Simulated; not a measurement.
# As2Si2Li2, HSE06: a self-consistent calculation at fixed positions

Program: an electronic-structure code (development build), plane waves with its own PAW datasets. The cell is a known structure type with other elements put in, at an estimated volume. It was generated, and needn't be a real material.

## Input

Lengths are in Å, energies in eV and positions fractional. Keys for the starting density, mixing and convergence are left out.

```yaml
crystal:
  lattice:
    - [3.942469, 0.0, 0.0]
    - [0.0, 3.942469, 0.0]
    - [0.0, 0.0, 6.539934]
  atoms:
    - { symbol: As, position: [0.0, 0.5, 0.7783] }
    - { symbol: As, position: [0.5, 0.0, 0.2217] }
    - { symbol: Si, position: [0.0, 0.5, 0.353] }
    - { symbol: Si, position: [0.5, 0.0, 0.647] }
    - { symbol: Li, position: [0.0, 0.0, 0.0] }
    - { symbol: Li, position: [0.5, 0.5, 0.0] }
kpoints:
  mp_grid: { grid: [3, 3, 2], shift: [0, 0, 0] }
magnetization:
  spin_polarized: false
scf:
  occupations: { method: fermi_dirac }
hamiltonian:
  pseudopotentials: { kind: paw }
  xc: hse06
basis:
  ecutwfc: 420
```

## Result

The hybrid ran on the mesh above. Its free energy and density were then corrected to a 5×5×3 mesh, by adding the change that a PBE run showed between the two meshes.

- Free energy: -11395.5805 eV per cell, -1899.2634 eV per atom (its zero depends on the PAW datasets)
- Valence electrons: 44
- k-points at the start of the run: 6
- Spin: not polarised

Electrons near each atom are the smooth valence density's integral over a sphere (radii in Å: As 1.40, Si 1.40, Li 1.40). The spheres may overlap, only waves up to 11 Å⁻¹ are summed, and the values aren't ionic charges.

| Atom | Electrons |
|---|---|
| As 1 | 14.05 |
| As 2 | 14.05 |
| Si 3 | 2.79 |
| Si 4 | 2.79 |
| Li 5 | 3.19 |
| Li 6 | 3.19 |

Long-wave Fourier components of the smooth valence density, as its integral over the cell times exp(-iG·r), in electrons:

| h k l | d, Å | Re | Im |
|---|---|---|---|
| 0 0 1 | 6.540 | 6.46 | 0.00 |
| 0 1 1 | 3.376 | 0.00 | -19.2 |
| 0 1 -1 | 3.376 | 0.00 | 19.2 |
| 1 0 1 | 3.376 | 0.00 | 19.2 |
| 1 0 -1 | 3.376 | 0.00 | -19.2 |
| 0 0 2 | 3.270 | -16.7 | 0.00 |
| 1 1 0 | 2.788 | -17.0 | 0.00 |
| 1 -1 0 | 2.788 | -17.0 | 0.00 |
| 1 1 1 | 2.564 | 0.88 | 0.00 |
| 1 1 -1 | 2.564 | 0.88 | 0.00 |
| 1 -1 1 | 2.564 | 0.88 | 0.00 |
| 1 -1 -1 | 2.564 | 0.88 | 0.00 |
| 0 1 2 | 2.517 | 0.00 | -7.06 |
| 0 1 -2 | 2.517 | 0.00 | 7.06 |

This state isn't known to be the ground state.
